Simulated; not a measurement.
# Te4S2Be2, LDA: a self-consistent calculation at fixed positions

Program: an electronic-structure code (development build), plane waves with its own PAW datasets. The cell is a known structure type with other elements put in, at an estimated volume, with no exact symmetry. It was generated, and needn't be a real material.

## Input

Lengths are in Å, energies in eV and positions fractional. Keys for the starting density, mixing and convergence are left out.

```yaml
crystal:
  lattice:
    - [4.02928923, 0.11287158, -0.08238947]
    - [1.68091664, -11.74739991, -0.12031395]
    - [0.08261795, -0.0268334, -4.08836316]
  atoms:
    - { symbol: Te, position: [0.961807, 0.145563, 0.777469] }
    - { symbol: Te, position: [0.090804, 0.829756, 0.254881] }
    - { symbol: Te, position: [0.588968, 0.856704, 0.815279] }
    - { symbol: Te, position: [0.405592, 0.142327, 0.233188] }
    - { symbol: S, position: [0.27777, 0.414073, 0.760499] }
    - { symbol: S, position: [0.694364, 0.605977, 0.22514] }
    - { symbol: Be, position: [0.232766, 0.627314, 0.733648] }
    - { symbol: Be, position: [0.804351, 0.346594, 0.176675] }
kpoints:
  mp_grid: { grid: [5, 2, 5], shift: [0.0, 0.5, 0.0] }
magnetization:
  spin_polarized: false
scf:
  occupations: { method: fermi_dirac, width: 0.0121 }
  lower_state_search: "off"
hamiltonian:
  pseudopotentials: { kind: paw }
  xc: lda
basis:
  ecutwfc: 420
```

## Result

- Free energy: -29218.7979 eV per cell, -3652.3497 eV per atom (its zero depends on the PAW datasets)
- Energy extrapolated to zero smearing: -29218.7963 eV per cell
- Valence electrons: 80
- k-points at the start of the run: 25
- Spin: not polarised

Electrons near each atom are the smooth valence density's integral over a sphere (radii in Å: Te 1.40, S 1.32, Be 1.31). The spheres may overlap, only waves up to 11 Å⁻¹ are summed, and the values aren't ionic charges.

| Atom | Electrons |
|---|---|
| Te 1 | 14.19 |
| Te 2 | 14.14 |
| Te 3 | 14.16 |
| Te 4 | 14.19 |
| S 5 | 5.00 |
| S 6 | 5.00 |
| Be 7 | 1.04 |
| Be 8 | 0.99 |

Long-wave Fourier components of the smooth valence density, as its integral over the cell times exp(-iG·r), in electrons:

| h k l | d, Å | Re | Im |
|---|---|---|---|
| 0 1 0 | 11.789 | 24.1 | 1.75 |
| 0 2 0 | 5.894 | -13.7 | -2.22 |
| 0 0 1 | 4.085 | 8.66 | -0.90 |
| 1 0 0 | 4.002 | -0.15 | -4.02 |
| 0 3 0 | 3.930 | -39.2 | -5.32 |
| 1 1 0 | 3.928 | -4.34 | -2.16 |
| 0 1 1 | 3.878 | 8.69 | 0.96 |
| 0 1 -1 | 3.842 | -1.24 | 0.29 |
| 1 -1 0 | 3.666 | 5.65 | 0.18 |
| 1 2 0 | 3.501 | -3.18 | -0.44 |
| 0 2 1 | 3.382 | -6.95 | 4.88 |
| 0 2 -1 | 3.334 | 4.23 | -2.91 |
| 1 -2 0 | 3.149 | -4.31 | 3.17 |
| 1 3 0 | 2.978 | -10.7 | -0.24 |

This state isn't known to be the ground state.
